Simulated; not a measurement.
# SnScPd2, HSE06: a self-consistent calculation at fixed positions

Program: an electronic-structure code (development build), plane waves with its own PAW datasets. The cell matches entry 1523931 of the Crystallography Open Database, at 0.986 times its volume per atom.

## Input

Lengths are in Å, energies in eV and positions fractional. Keys for the starting density, mixing and convergence are left out.

```yaml
crystal:
  lattice:
    - [0.0, 3.239602, 3.239602]
    - [3.239602, 0.0, 3.239602]
    - [3.239602, 3.239602, 0.0]
  atoms:
    - { symbol: Sn, position: [0.5, 0.5, 0.5] }
    - { symbol: Sc, position: [0.0, 0.0, 0.0] }
    - { symbol: Pd, position: [0.25, 0.25, 0.25] }
    - { symbol: Pd, position: [0.75, 0.75, 0.75] }
kpoints:
  mp_grid: { grid: [3, 3, 3], shift: [0, 0, 0] }
magnetization:
  spin_polarized: false
scf:
  occupations: { method: fermi_dirac }
hamiltonian:
  pseudopotentials: { kind: paw }
  xc: hse06
basis:
  ecutwfc: 420
```

## Result

The hybrid ran on the mesh above. Its free energy and density were then corrected to a 5×5×5 mesh, by adding the change that a PBE run showed between the two meshes.

- Free energy: -22118.9956 eV per cell, -5529.7489 eV per atom (its zero depends on the PAW datasets)
- Valence electrons: 61
- k-points at the start of the run: 4
- Spin: not polarised

Electrons near each atom are the smooth valence density's integral over a sphere (radii in Å: Sn 1.40, Sc 1.40, Pd 1.40). The spheres may overlap, only waves up to 11 Å⁻¹ are summed, and the values aren't ionic charges.

| Atom | Electrons |
|---|---|
| Sn 1 | 12.40 |
| Sc 2 | 9.55 |
| Pd 3 | 17.48 |
| Pd 4 | 17.48 |

Long-wave Fourier components of the smooth valence density, as its integral over the cell times exp(-iG·r), in electrons:

| h k l | d, Å | Re | Im |
|---|---|---|---|
| 0 0 1 | 3.741 | -2.26 | 0.00 |
| 0 1 0 | 3.741 | -2.26 | 0.00 |
| 1 0 0 | 3.741 | -2.26 | 0.00 |
| 1 1 1 | 3.741 | -2.26 | 0.00 |
| 0 1 1 | 3.240 | -9.46 | 0.00 |
| 1 0 1 | 3.240 | -9.46 | 0.00 |
| 1 1 0 | 3.240 | -9.46 | 0.00 |
| 0 1 -1 | 2.291 | 28.8 | 0.00 |
| 1 0 -1 | 2.291 | 28.8 | 0.00 |
| 1 1 2 | 2.291 | 28.8 | 0.00 |
| 1 2 1 | 2.291 | 28.8 | 0.00 |
| 1 -1 0 | 2.291 | 28.8 | 0.00 |
| 2 1 1 | 2.291 | 28.8 | 0.00 |
| 1 1 -1 | 1.954 | -1.15 | 0.00 |

This state isn't known to be the ground state.
